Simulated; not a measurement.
# Bi2O2I2, a composed functional: a self-consistent calculation at fixed positions

Program: an electronic-structure code (development build), plane waves with its own PAW datasets. The cell is strained, with displaced atoms. It was generated, and needn't be a real material.

## Input

Lengths are in Å, energies in eV and positions fractional. Keys for the starting density, mixing and convergence are left out.

```yaml
crystal:
  lattice:
    - [4.034236, -0.002882, -0.001524]
    - [-0.002882, 4.036447, 0.003751]
    - [-0.00349, 0.008592, 9.264003]
  atoms:
    - { symbol: Bi, position: [0.019894, 0.503562, 0.138522] }
    - { symbol: Bi, position: [0.530722, 0.009005, 0.870459] }
    - { symbol: O, position: [0.9936, 0.978742, 0.004783] }
    - { symbol: O, position: [0.512336, 0.510533, 0.99997] }
    - { symbol: I, position: [0.026435, 0.486762, 0.688826] }
    - { symbol: I, position: [0.530046, 0.029044, 0.324876] }
kpoints:
  mp_grid: { grid: [3, 3, 1], shift: [0, 0, 0] }
magnetization:
  spin_polarized: false
scf:
  occupations: { method: fermi_dirac, width: 0.1417 }
hamiltonian:
  pseudopotentials: { kind: paw }
  xc: { exchange: pbe, correlation: pbe, exx: { coeff: 0.289 } }
basis:
  ecutwfc: 420
```

## Result

The hybrid ran on the mesh above. Its free energy and density were then corrected to a 5×5×2 mesh, by adding the change that a PBE run showed between the two meshes.

- Free energy: -40963.8958 eV per cell, -6827.3160 eV per atom (its zero depends on the PAW datasets)
- Valence electrons: 76
- k-points at the start of the run: 5
- Spin: not polarised

Electrons near each atom are the smooth valence density's integral over a sphere (radii in Å: Bi 1.40, O 0.95, I 1.40). The spheres may overlap, only waves up to 11 Å⁻¹ are summed, and the values aren't ionic charges.

| Atom | Electrons |
|---|---|
| Bi 1 | 12.51 |
| Bi 2 | 12.54 |
| O 3 | 5.67 |
| O 4 | 5.66 |
| I 5 | 15.14 |
| I 6 | 15.13 |

Long-wave Fourier components of the smooth valence density, as its integral over the cell times exp(-iG·r), in electrons:

| h k l | d, Å | Re | Im |
|---|---|---|---|
| 0 0 1 | 9.264 | 16.7 | -0.11 |
| 0 0 2 | 4.632 | -9.25 | 1.34 |
| 0 1 0 | 4.036 | -0.21 | -2.63 |
| 1 0 0 | 4.034 | 0.17 | 1.56 |
| 0 1 1 | 3.703 | -0.95 | -5.42 |
| 1 0 -1 | 3.700 | -1.05 | -6.48 |
| 0 1 -1 | 3.698 | -0.05 | 9.66 |
| 1 0 1 | 3.698 | 2.20 | 8.06 |
| 0 0 3 | 3.088 | 15.6 | -1.84 |
| 0 1 2 | 3.046 | 3.80 | 33.3 |
| 1 0 -2 | 3.043 | 2.96 | 31.6 |
| 1 0 2 | 3.041 | -7.37 | -30.2 |
| 0 1 -2 | 3.040 | 0.70 | -28.0 |
| 1 -1 0 | 2.856 | -25.0 | 3.74 |

This state isn't known to be the ground state.
